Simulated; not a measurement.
# F6RbKCr, a composed functional: a self-consistent calculation at fixed positions

Program: an electronic-structure code (development build), plane waves with its own PAW datasets. The cell is a crystal's, with a point defect. It was generated, and needn't be a real material.

## Input

Lengths are in Å, energies in eV and positions fractional. Keys for the starting density, mixing and convergence are left out.

```yaml
crystal:
  lattice:
    - [0.069779, 4.120804, 4.168062]
    - [4.527715, -0.06941, 4.307252]
    - [4.646795, 4.379073, -0.18849]
  atoms:
    - { symbol: F, position: [0.778066, 0.227565, 0.206061] }
    - { symbol: F, position: [0.21613, 0.788859, 0.217471] }
    - { symbol: F, position: [0.210887, 0.787991, 0.775199] }
    - { symbol: F, position: [0.796328, 0.222025, 0.775944] }
    - { symbol: F, position: [0.209493, 0.207372, 0.785536] }
    - { symbol: F, position: [0.784401, 0.785761, 0.21683] }
    - { symbol: Rb, position: [0.240844, 0.256518, 0.249029] }
    - { symbol: K, position: [0.498491, 0.501517, 0.509951] }
    - { symbol: Cr, position: [0.002382, 0.99639, 0.003834] }
kpoints:
  mp_grid: { grid: [4, 4, 4], shift: [0.5, 0.0, 0.0] }
magnetization:
  spin_polarized: false
scf:
  occupations: { method: fermi_dirac }
  lower_state_search: "off"
hamiltonian:
  pseudopotentials: { kind: paw }
  xc: { exchange: { b88: 0.65, slater: 0.35 }, correlation: lda }
basis:
  ecutwfc: 420
```

## Result

- Free energy: -13056.4252 eV per cell, -1450.7139 eV per atom (its zero depends on the PAW datasets)
- Energy extrapolated to zero smearing: -13056.2380 eV per cell
- Valence electrons: 74
- k-points at the start of the run: 32
- Spin: not polarised

Electrons near each atom are the smooth valence density's integral over a sphere (radii in Å: F 0.96, Rb 1.40, K 1.40, Cr 1.40). The spheres may overlap, only waves up to 11 Å⁻¹ are summed, and the values aren't ionic charges.

| Atom | Electrons |
|---|---|
| F 1 | 6.67 |
| F 2 | 6.70 |
| F 3 | 6.66 |
| F 4 | 6.70 |
| F 5 | 6.71 |
| F 6 | 6.70 |
| Rb 7 | 7.45 |
| K 8 | 7.92 |
| Cr 9 | 14.54 |

Long-wave Fourier components of the smooth valence density, as its integral over the cell times exp(-iG·r), in electrons:

| h k l | d, Å | Re | Im |
|---|---|---|---|
| 0 0 1 | 5.285 | 12.6 | -6.23 |
| 0 1 0 | 5.102 | 12.6 | -6.30 |
| 1 1 1 | 4.979 | 13.2 | 6.75 |
| 1 0 0 | 4.875 | 13.8 | -6.50 |
| 0 1 1 | 4.549 | 25.3 | -0.39 |
| 1 1 0 | 4.322 | 25.5 | -1.58 |
| 1 0 1 | 4.273 | 25.2 | 0.41 |
| 1 1 2 | 3.182 | 9.78 | -1.37 |
| 0 1 -1 | 3.160 | 9.88 | -0.42 |
| 1 0 -1 | 3.147 | 9.90 | 0.01 |
| 1 2 1 | 3.120 | 9.96 | -1.87 |
| 1 -1 0 | 3.051 | 9.56 | -0.66 |
| 2 1 1 | 2.930 | 9.72 | 1.03 |
| 0 1 2 | 2.775 | 1.53 | 3.78 |

This state isn't known to be the ground state.
